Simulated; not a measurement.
# O6W6Y2, PBEsol: a self-consistent calculation at fixed positions

Program: an electronic-structure code (development build), plane waves with its own PAW datasets. The cell is disordered. It was generated, and needn't be a real material.

## Input

Lengths are in Å, energies in eV and positions fractional. Keys for the starting density, mixing and convergence are left out.

```yaml
crystal:
  lattice:
    - [6.218986, -0.511901, 0.494434]
    - [-1.103842, 5.497821, 0.708047]
    - [-0.464002, 0.699648, 5.808143]
  atoms:
    - { symbol: O, position: [0.677662, 0.867431, 0.843676] }
    - { symbol: O, position: [0.399078, 0.309884, 0.120108] }
    - { symbol: O, position: [0.90058, 0.013815, 0.683405] }
    - { symbol: O, position: [0.760362, 0.106933, 0.948833] }
    - { symbol: O, position: [0.268181, 0.986566, 0.251628] }
    - { symbol: O, position: [0.346913, 0.285212, 0.552313] }
    - { symbol: W, position: [0.484334, 0.64962, 0.252656] }
    - { symbol: W, position: [0.737182, 0.449062, 0.026301] }
    - { symbol: W, position: [0.992246, 0.89169, 0.041176] }
    - { symbol: W, position: [0.433601, 0.572163, 0.738773] }
    - { symbol: W, position: [0.999303, 0.403264, 0.704782] }
    - { symbol: W, position: [0.419255, 0.068388, 0.90155] }
    - { symbol: "Y", position: [0.586239, 0.075746, 0.452881] }
    - { symbol: "Y", position: [0.069543, 0.268861, 0.291062] }
kpoints:
  mp_grid: { grid: [3, 4, 3], shift: [0.0, 0.0, 0.0] }
magnetization:
  spin_polarized: false
scf:
  occupations: { method: cold, width: 0.1771 }
  lower_state_search: "off"
hamiltonian:
  pseudopotentials: { kind: paw }
  xc: pbesol
basis:
  ecutwfc: 420
```

## Result

- Free energy: -72474.3678 eV per cell, -5176.7406 eV per atom (its zero depends on the PAW datasets)
- Energy extrapolated to zero smearing: -72474.3656 eV per cell
- Valence electrons: 142
- k-points at the start of the run: 19
- Spin: not polarised

Electrons near each atom are the smooth valence density's integral over a sphere (radii in Å: O 0.95, W 1.40, Y 1.40). The spheres may overlap, only waves up to 11 Å⁻¹ are summed, and the values aren't ionic charges.

| Atom | Electrons |
|---|---|
| O 1 | 5.80 |
| O 2 | 5.81 |
| O 3 | 5.72 |
| O 4 | 5.85 |
| O 5 | 5.69 |
| O 6 | 5.70 |
| W 7 | 12.46 |
| W 8 | 13.00 |
| W 9 | 12.59 |
| W 10 | 12.67 |
| W 11 | 12.49 |
| W 12 | 12.78 |
| Y 13 | 9.35 |
| Y 14 | 9.35 |

Long-wave Fourier components of the smooth valence density, as its integral over the cell times exp(-iG·r), in electrons:

| h k l | d, Å | Re | Im |
|---|---|---|---|
| 1 0 0 | 6.027 | -15.4 | 1.88 |
| 0 0 1 | 5.663 | 21.7 | 5.68 |
| 0 1 0 | 5.262 | 4.14 | -15.2 |
| 1 -1 0 | 4.631 | 8.97 | 8.58 |
| 0 1 1 | 4.485 | 7.41 | 3.71 |
| 1 0 1 | 4.260 | -6.67 | 14.5 |
| 1 0 -1 | 4.006 | 9.28 | 8.54 |
| 1 -1 -1 | 3.959 | 14.0 | -12.6 |
| 1 1 0 | 3.520 | 0.04 | -4.38 |
| 0 1 -1 | 3.432 | 3.66 | 7.05 |
| 1 1 1 | 3.321 | -2.74 | -7.21 |
| 1 -1 1 | 3.301 | -7.01 | -22.9 |
| 2 0 0 | 3.013 | 18.9 | 14.4 |
| 2 -1 0 | 2.986 | -7.72 | -6.24 |

This state isn't known to be the ground state.
